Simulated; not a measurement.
# BiNa4P2, r2SCAN0: a self-consistent calculation at fixed positions

Program: an electronic-structure code (development build), plane waves with its own PAW datasets. The cell is a known structure type with other elements put in, at an estimated volume. It was generated, and needn't be a real material.

## Input

Lengths are in Å, energies in eV and positions fractional. Keys for the starting density, mixing and convergence are left out.

```yaml
crystal:
  lattice:
    - [2.927676, 5.070884, 0.0]
    - [-2.927676, 5.070884, 0.0]
    - [-2.927676, 1.690291, 9.270721]
  atoms:
    - { symbol: Bi, position: [0.0, 0.0, 0.0] }
    - { symbol: Na, position: [0.3921, 0.2158, 0.1763] }
    - { symbol: Na, position: [0.6079, 0.7842, 0.8237] }
    - { symbol: P, position: [0.0884, 0.8232, 0.2652] }
    - { symbol: P, position: [0.9116, 0.1768, 0.7348] }
    - { symbol: Na, position: [0.208, 0.584, 0.624] }
    - { symbol: Na, position: [0.792, 0.416, 0.376] }
kpoints:
  mp_grid: { grid: [2, 2, 1], shift: [0, 0, 0] }
magnetization:
  spin_polarized: false
scf:
  occupations: { method: fermi_dirac }
hamiltonian:
  pseudopotentials: { kind: paw }
  xc: r2scan0
basis:
  ecutwfc: 500
```

## Result

The hybrid ran on the mesh above. Its free energy and density were then corrected to a 4×4×2 mesh, by adding the change that an r2SCAN run showed between the two meshes.

- Free energy: -19878.7969 eV per cell, -2839.8281 eV per atom (its zero depends on the PAW datasets)
- Valence electrons: 61
- k-points at the start of the run: 3
- Spin: not polarised

Electrons near each atom are the smooth valence density's integral over a sphere (radii in Å: Bi 1.40, Na 1.40, P 1.39). The spheres may overlap, only waves up to 11 Å⁻¹ are summed, and the values aren't ionic charges.

| Atom | Electrons |
|---|---|
| Bi 1 | 12.92 |
| Na 2 | 8.10 |
| Na 3 | 8.10 |
| P 4 | 4.25 |
| P 5 | 4.25 |
| Na 6 | 8.11 |
| Na 7 | 8.11 |

Long-wave Fourier components of the smooth valence density, as its integral over the cell times exp(-iG·r), in electrons:

| h k l | d, Å | Re | Im |
|---|---|---|---|
| 0 0 1 | 9.271 | 8.39 | 0.00 |
| 1 0 0 | 4.989 | 9.77 | 0.00 |
| 0 1 1 | 4.989 | 9.74 | 0.00 |
| 1 1 0 | 4.989 | 9.77 | 0.00 |
| 0 1 0 | 4.764 | 4.46 | 0.00 |
| 1 0 -1 | 4.764 | 4.46 | 0.00 |
| 1 1 1 | 4.764 | 4.46 | 0.00 |
| 0 0 2 | 4.635 | -4.40 | 0.00 |
| 0 1 2 | 4.097 | 0.53 | 0.00 |
| 1 0 1 | 4.097 | 0.53 | 0.00 |
| 1 1 -1 | 4.097 | 0.53 | 0.00 |
| 0 1 -1 | 3.747 | 32.4 | 0.00 |
| 1 0 -2 | 3.747 | 32.4 | 0.00 |
| 1 1 2 | 3.747 | 32.4 | 0.00 |

This state isn't known to be the ground state.
